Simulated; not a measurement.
# O7Be4Te, r2SCAN: a self-consistent calculation at fixed positions

Program: an electronic-structure code (development build), plane waves with its own PAW datasets. The cell is strained, with displaced atoms. It was generated, and needn't be a real material.

## Input

Lengths are in Å, energies in eV and positions fractional. Keys for the starting density, mixing and convergence are left out.

```yaml
crystal:
  lattice:
    - [-0.051579, 3.829696, 3.806194]
    - [3.72881, -0.018242, 3.772857]
    - [3.787913, 3.855463, -0.077345]
  atoms:
    - { symbol: O, position: [0.665273, 0.80467, 0.765467] }
    - { symbol: O, position: [0.749052, 0.235446, 0.278615] }
    - { symbol: O, position: [0.718481, 0.205182, 0.792062] }
    - { symbol: O, position: [0.250077, 0.765368, 0.740268] }
    - { symbol: O, position: [0.196155, 0.793498, 0.246171] }
    - { symbol: O, position: [0.722584, 0.79339, 0.260683] }
    - { symbol: O, position: [0.255498, 0.252756, 0.734969] }
    - { symbol: Be, position: [0.612241, 0.672856, 0.634341] }
    - { symbol: Be, position: [0.081398, 0.651704, 0.604241] }
    - { symbol: Be, position: [0.602324, 0.626527, 0.132618] }
    - { symbol: Be, position: [0.572379, 0.151255, 0.610813] }
    - { symbol: Te, position: [0.982786, 0.015486, 0.040642] }
kpoints:
  mp_grid: { grid: [4, 4, 4], shift: [0.0, 0.5, 0.0] }
magnetization:
  spin_polarized: false
scf:
  occupations: { method: fermi_dirac }
  lower_state_search: "off"
hamiltonian:
  pseudopotentials: { kind: paw }
  xc: r2scan
basis:
  ecutwfc: 500
```

## Result

- Free energy: -11351.3573 eV per cell, -945.9464 eV per atom (its zero depends on the PAW datasets)
- Energy extrapolated to zero smearing: -11351.3573 eV per cell
- Valence electrons: 66
- k-points at the start of the run: 32
- Spin: not polarised

Electrons near each atom are the smooth valence density's integral over a sphere (radii in Å: O 0.95, Be 1.31, Te 1.40). The spheres may overlap, only waves up to 11 Å⁻¹ are summed, and the values aren't ionic charges.

| Atom | Electrons |
|---|---|
| O 1 | 6.06 |
| O 2 | 6.08 |
| O 3 | 5.76 |
| O 4 | 5.80 |
| O 5 | 6.19 |
| O 6 | 5.93 |
| O 7 | 5.94 |
| Be 8 | 4.92 |
| Be 9 | 3.21 |
| Be 10 | 3.11 |
| Be 11 | 6.13 |
| Te 12 | 16.37 |

Long-wave Fourier components of the smooth valence density, as the integral over the cell of the density times exp(-iG·r), in electrons:

| h k l | d, Å | Re | Im |
|---|---|---|---|
| 0 0 1 | 4.475 | 9.73 | 3.74 |
| 1 0 0 | 4.435 | 6.90 | 7.13 |
| 0 1 0 | 4.382 | 17.7 | 5.17 |
| 1 1 1 | 4.355 | 11.2 | -9.75 |
| 1 0 1 | 3.852 | 16.4 | -5.09 |
| 1 1 0 | 3.827 | 15.0 | 2.69 |
| 0 1 1 | 3.783 | 14.8 | -3.32 |
| 0 1 -1 | 2.730 | 4.53 | 1.08 |
| 1 0 -1 | 2.730 | 2.29 | 7.86 |
| 1 1 2 | 2.701 | 3.07 | -3.31 |
| 2 1 1 | 2.699 | 3.88 | -2.38 |
| 1 -1 0 | 2.696 | 2.81 | 4.46 |
| 1 2 1 | 2.652 | 3.28 | -0.17 |
| 1 1 -1 | 2.333 | 7.47 | 6.39 |

This state isn't known to be the ground state.
